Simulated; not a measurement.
# Cd4Se4, r2SCAN: a self-consistent calculation at fixed positions

Program: an electronic-structure code (development build), plane waves with its own PAW datasets. The cell is a known structure type with other elements put in, then strained and with its atoms displaced. It was generated, and needn't be a real material.

## Input

Lengths are in Å, energies in eV and positions fractional. Keys for the starting density, mixing and convergence are left out.

```yaml
crystal:
  lattice:
    - [2.111354, 3.751421, 0.021876]
    - [-2.168811, 3.784594, 0.024408]
    - [-0.008273, 0.087298, 14.049878]
  atoms:
    - { symbol: Cd, position: [0.006486, 0.991356, 0.015012] }
    - { symbol: Cd, position: [0.970749, 0.034891, 0.496931] }
    - { symbol: Cd, position: [0.248236, 0.371718, 0.260342] }
    - { symbol: Cd, position: [0.714124, 0.616947, 0.747392] }
    - { symbol: Se, position: [0.059912, 0.95318, 0.189111] }
    - { symbol: Se, position: [0.013263, 0.983966, 0.662344] }
    - { symbol: Se, position: [0.354729, 0.301314, 0.446811] }
    - { symbol: Se, position: [0.624615, 0.703624, 0.935653] }
kpoints:
  mp_grid: { grid: [5, 5, 2], shift: [0.0, 0.0, 0.5] }
magnetization:
  spin_polarized: false
scf:
  occupations: { method: fermi_dirac, width: 0.0223 }
  lower_state_search: "off"
hamiltonian:
  pseudopotentials: { kind: paw }
  xc: r2scan
basis:
  ecutwfc: 500
```

## Result

- Free energy: -54989.8445 eV per cell, -6873.7306 eV per atom (its zero depends on the PAW datasets)
- Energy extrapolated to zero smearing: -54989.8445 eV per cell
- Valence electrons: 144
- k-points at the start of the run: 25
- Spin: not polarised

Electrons near each atom are the smooth valence density's integral over a sphere (radii in Å: Cd 1.40, Se 1.40). The spheres may overlap, only waves up to 11 Å⁻¹ are summed, and the values aren't ionic charges.

| Atom | Electrons |
|---|---|
| Cd 1 | 18.75 |
| Cd 2 | 18.98 |
| Cd 3 | 18.76 |
| Cd 4 | 18.61 |
| Se 5 | 15.23 |
| Se 6 | 15.19 |
| Se 7 | 15.22 |
| Se 8 | 15.07 |

Long-wave Fourier components of the smooth valence density, as its integral over the cell times exp(-iG·r), in electrons:

| h k l | d, Å | Re | Im |
|---|---|---|---|
| 0 0 1 | 14.049 | -4.42 | -2.32 |
| 0 0 2 | 7.024 | 4.32 | -4.54 |
| 0 0 3 | 4.683 | 2.06 | 2.07 |
| 1 1 0 | 3.768 | 24.0 | -4.62 |
| 0 1 0 | 3.746 | 25.0 | 1.70 |
| 1 0 0 | 3.697 | 34.1 | -4.84 |
| 1 1 1 | 3.650 | 29.9 | -18.8 |
| 1 1 -1 | 3.628 | -29.7 | -20.6 |
| 0 1 1 | 3.626 | -27.4 | 23.9 |
| 0 1 -1 | 3.613 | 26.4 | 29.9 |
| 1 0 1 | 3.580 | -41.9 | 6.95 |
| 1 0 -1 | 3.571 | 36.3 | 19.4 |
| 0 0 4 | 3.512 | 52.9 | 38.3 |
| 1 1 2 | 3.337 | 22.5 | -26.2 |

This state isn't known to be the ground state.
